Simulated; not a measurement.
# Yb2Tl2, PBE: a self-consistent calculation at fixed positions

Program: an electronic-structure code (development build), plane waves with its own PAW datasets. The cell is strained, with displaced atoms. It was generated, and needn't be a real material.

## Input

Lengths are in Å, energies in eV and positions fractional. Keys for the starting density, mixing and convergence are left out.

```yaml
crystal:
  lattice:
    - [7.409316, 0.018873, 0.042975]
    - [0.009436, 3.775816, 0.002919]
    - [0.021488, 0.002919, 3.748501]
  atoms:
    - { symbol: Yb, position: [0.290063, 0.528933, 0.490091] }
    - { symbol: Yb, position: [0.778199, 0.548795, 0.575909] }
    - { symbol: Tl, position: [0.00192, 0.005192, 0.042983] }
    - { symbol: Tl, position: [0.493933, 0.920344, 0.00973] }
kpoints:
  mp_grid: { grid: [3, 5, 5], shift: [0.5, 0.0, 0.0] }
magnetization:
  spin_polarized: false
scf:
  occupations: { method: fermi_dirac }
  lower_state_search: "off"
hamiltonian:
  pseudopotentials: { kind: paw }
  xc: pbe
basis:
  ecutwfc: 420
```

## Result

- Free energy: -50479.1294 eV per cell, -12619.7823 eV per atom (its zero depends on the PAW datasets)
- Energy extrapolated to zero smearing: -50479.0293 eV per cell
- Valence electrons: 74
- k-points at the start of the run: 38
- Spin: not polarised

Electrons near each atom are the smooth valence density's integral over a sphere (radii in Å: Yb 1.40, Tl 1.40). The spheres may overlap, only waves up to 11 Å⁻¹ are summed, and the values aren't ionic charges.

| Atom | Electrons |
|---|---|
| Yb 1 | 22.12 |
| Yb 2 | 22.08 |
| Tl 3 | 11.42 |
| Tl 4 | 11.50 |

Long-wave Fourier components of the smooth valence density, as its integral over the cell times exp(-iG·r), in electrons:

| h k l | d, Å | Re | Im |
|---|---|---|---|
| 1 0 0 | 7.409 | -1.62 | -0.23 |
| 0 1 0 | 3.776 | -19.7 | 12.8 |
| 0 0 1 | 3.748 | -18.0 | 4.51 |
| 2 0 0 | 3.704 | -16.3 | 15.7 |
| 1 1 0 | 3.371 | 0.32 | -3.97 |
| 1 0 1 | 3.360 | -7.66 | 1.33 |
| 1 -1 0 | 3.357 | 4.30 | 3.74 |
| 1 0 -1 | 3.329 | 10.3 | 1.13 |
| 0 1 1 | 2.662 | 37.0 | -11.8 |
| 0 1 -1 | 2.658 | 40.5 | 3.48 |
| 2 1 0 | 2.651 | 34.6 | -16.0 |
| 2 0 1 | 2.650 | 35.5 | -19.3 |
| 2 -1 0 | 2.638 | 40.7 | -7.88 |
| 2 0 -1 | 2.620 | 39.1 | -4.01 |

This state isn't known to be the ground state.
